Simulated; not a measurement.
# Zn2Hg2Ba2, a composed functional: a self-consistent calculation at fixed positions

Program: an electronic-structure code (development build), plane waves with its own PAW datasets. The cell is a known structure type with other elements put in, at an estimated volume. It was generated, and needn't be a real material.

## Input

Lengths are in Å, energies in eV and positions fractional. Keys for the starting density, mixing and convergence are left out.

```yaml
crystal:
  lattice:
    - [4.712798, 0.0, 0.0]
    - [-2.356399, 4.081405, 0.0]
    - [0.0, 0.0, 9.543392]
  atoms:
    - { symbol: Zn, position: [0.3333, 0.6667, 0.75] }
    - { symbol: Zn, position: [0.6666, 0.3333, 0.25] }
    - { symbol: Hg, position: [0.3333, 0.6667, 0.25] }
    - { symbol: Hg, position: [0.6666, 0.3333, 0.75] }
    - { symbol: Ba, position: [0.0, 0.0, 0.0] }
    - { symbol: Ba, position: [0.0, 0.0, 0.5] }
kpoints:
  mp_grid: { grid: [5, 5, 2], shift: [0.0, 0.0, 0.0] }
magnetization:
  spin_polarized: false
scf:
  occupations: { method: gaussian, width: 0.1172 }
  lower_state_search: "off"
hamiltonian:
  pseudopotentials: { kind: paw }
  xc: { exchange: r2scan, correlation: pbesol }
basis:
  ecutwfc: 500
```

## Result

- Free energy: -46296.5688 eV per cell, -7716.0948 eV per atom (its zero depends on the PAW datasets)
- Energy extrapolated to zero smearing: -46296.5488 eV per cell
- Valence electrons: 84
- k-points at the start of the run: 18
- Spin: not polarised

Electrons near each atom are the smooth valence density's integral over a sphere (radii in Å: Zn 1.40, Hg 1.40, Ba 1.40). The spheres may overlap, only waves up to 11 Å⁻¹ are summed, and the values aren't ionic charges.

| Atom | Electrons |
|---|---|
| Zn 1 | 11.20 |
| Zn 2 | 11.20 |
| Hg 3 | 18.70 |
| Hg 4 | 18.70 |
| Ba 5 | 7.37 |
| Ba 6 | 7.37 |

Long-wave Fourier components of the smooth valence density, as its integral over the cell times exp(-iG·r), in electrons:

| h k l | d, Å | Re | Im |
|---|---|---|---|
| 0 0 2 | 4.772 | -41.3 | 0.00 |
| 0 1 0 | 4.081 | -14.5 | 0.00 |
| 1 0 0 | 4.081 | -14.5 | -0.01 |
| 1 -1 0 | 4.081 | -14.5 | -0.01 |
| 0 1 1 | 3.753 | 9.06 | 0.00 |
| 0 1 -1 | 3.753 | -9.06 | 0.00 |
| 1 0 1 | 3.753 | -9.06 | 0.00 |
| 1 0 -1 | 3.753 | 9.06 | 0.00 |
| 1 -1 1 | 3.753 | 9.06 | 0.00 |
| 1 -1 -1 | 3.753 | -9.06 | 0.00 |
| 0 1 2 | 3.102 | 28.6 | 0.00 |
| 0 1 -2 | 3.102 | 28.6 | 0.00 |
| 1 0 2 | 3.102 | 28.6 | 0.01 |
| 1 0 -2 | 3.102 | 28.6 | 0.01 |

This state isn't known to be the ground state.
